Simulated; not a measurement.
# SbNi2Li3O5Ag, r2SCAN: a self-consistent calculation at fixed positions

Program: an electronic-structure code (development build), plane waves with its own PAW datasets. The cell is a crystal's, with a point defect. It was generated, and needn't be a real material.

## Input

Lengths are in Å, energies in eV and positions fractional. Keys for the starting density, mixing and convergence are left out.

```yaml
crystal:
  lattice:
    - [2.690695, 4.661402, -0.004817]
    - [2.682387, -4.656601, 0.004353]
    - [1.802503, 0.006576, -5.063856]
  atoms:
    - { symbol: Sb, position: [0.001427, 0.01223, 0.988441] }
    - { symbol: Ni, position: [0.342068, 0.667704, 0.974465] }
    - { symbol: Ni, position: [0.690595, 0.343252, 0.970425] }
    - { symbol: Li, position: [0.148099, 0.80869, 0.502182] }
    - { symbol: Li, position: [0.86078, 0.181733, 0.494332] }
    - { symbol: Li, position: [0.524561, 0.517464, 0.486035] }
    - { symbol: O, position: [0.776205, 0.780173, 0.737417] }
    - { symbol: Ag, position: [0.25809, 0.234221, 0.239291] }
    - { symbol: O, position: [0.399571, 0.115807, 0.733854] }
    - { symbol: O, position: [0.862053, 0.568779, 0.241568] }
    - { symbol: O, position: [0.586527, 0.934791, 0.248828] }
    - { symbol: O, position: [0.055198, 0.395429, 0.790829] }
kpoints:
  mp_grid: { grid: [4, 4, 4], shift: [0.5, 0.5, 0.5] }
magnetization:
  spin_polarized: false
scf:
  occupations: { method: fermi_dirac, width: 0.0257 }
  lower_state_search: "off"
hamiltonian:
  pseudopotentials: { kind: paw }
  xc: r2scan
basis:
  ecutwfc: 500
```

## Result

- Free energy: -29247.1775 eV per cell, -2437.2648 eV per atom (its zero depends on the PAW datasets)
- Energy extrapolated to zero smearing: -29247.1571 eV per cell
- Valence electrons: 109
- k-points at the start of the run: 32
- Spin: not polarised

Electrons near each atom are the smooth valence density's integral over a sphere (radii in Å: Sb 1.40, Ni 1.38, Li 1.40, O 0.95, Ag 1.40). The spheres may overlap, only waves up to 11 Å⁻¹ are summed, and the values aren't ionic charges.

| Atom | Electrons |
|---|---|
| Sb 1 | 13.74 |
| Ni 2 | 17.53 |
| Ni 3 | 17.95 |
| Li 4 | 3.22 |
| Li 5 | 3.21 |
| Li 6 | 3.47 |
| O 7 | 5.66 |
| Ag 8 | 18.84 |
| O 9 | 5.65 |
| O 10 | 5.62 |
| O 11 | 5.59 |
| O 12 | 5.76 |

Long-wave Fourier components of the smooth valence density, as its integral over the cell times exp(-iG·r), in electrons:

| h k l | d, Å | Re | Im |
|---|---|---|---|
| 0 0 1 | 5.064 | 38.2 | -4.89 |
| 1 -1 0 | 4.659 | 7.70 | -1.85 |
| 1 0 0 | 4.450 | -2.79 | -6.82 |
| 0 1 0 | 4.446 | -3.27 | -12.7 |
| 1 0 1 | 3.976 | -10.9 | 1.21 |
| 0 1 1 | 3.968 | -15.2 | -4.79 |
| 1 -1 1 | 3.432 | -6.97 | -7.38 |
| 1 -1 -1 | 3.425 | -3.16 | 13.1 |
| 0 1 -1 | 2.940 | 0.95 | 0.27 |
| 1 0 -1 | 2.939 | 4.90 | -1.73 |
| 2 -1 0 | 2.648 | 26.3 | -10.1 |
| 1 1 1 | 2.647 | 24.6 | 7.89 |
| 1 -2 0 | 2.646 | 32.0 | 7.89 |
| 1 0 2 | 2.548 | -3.82 | 5.71 |

This state isn't known to be the ground state.
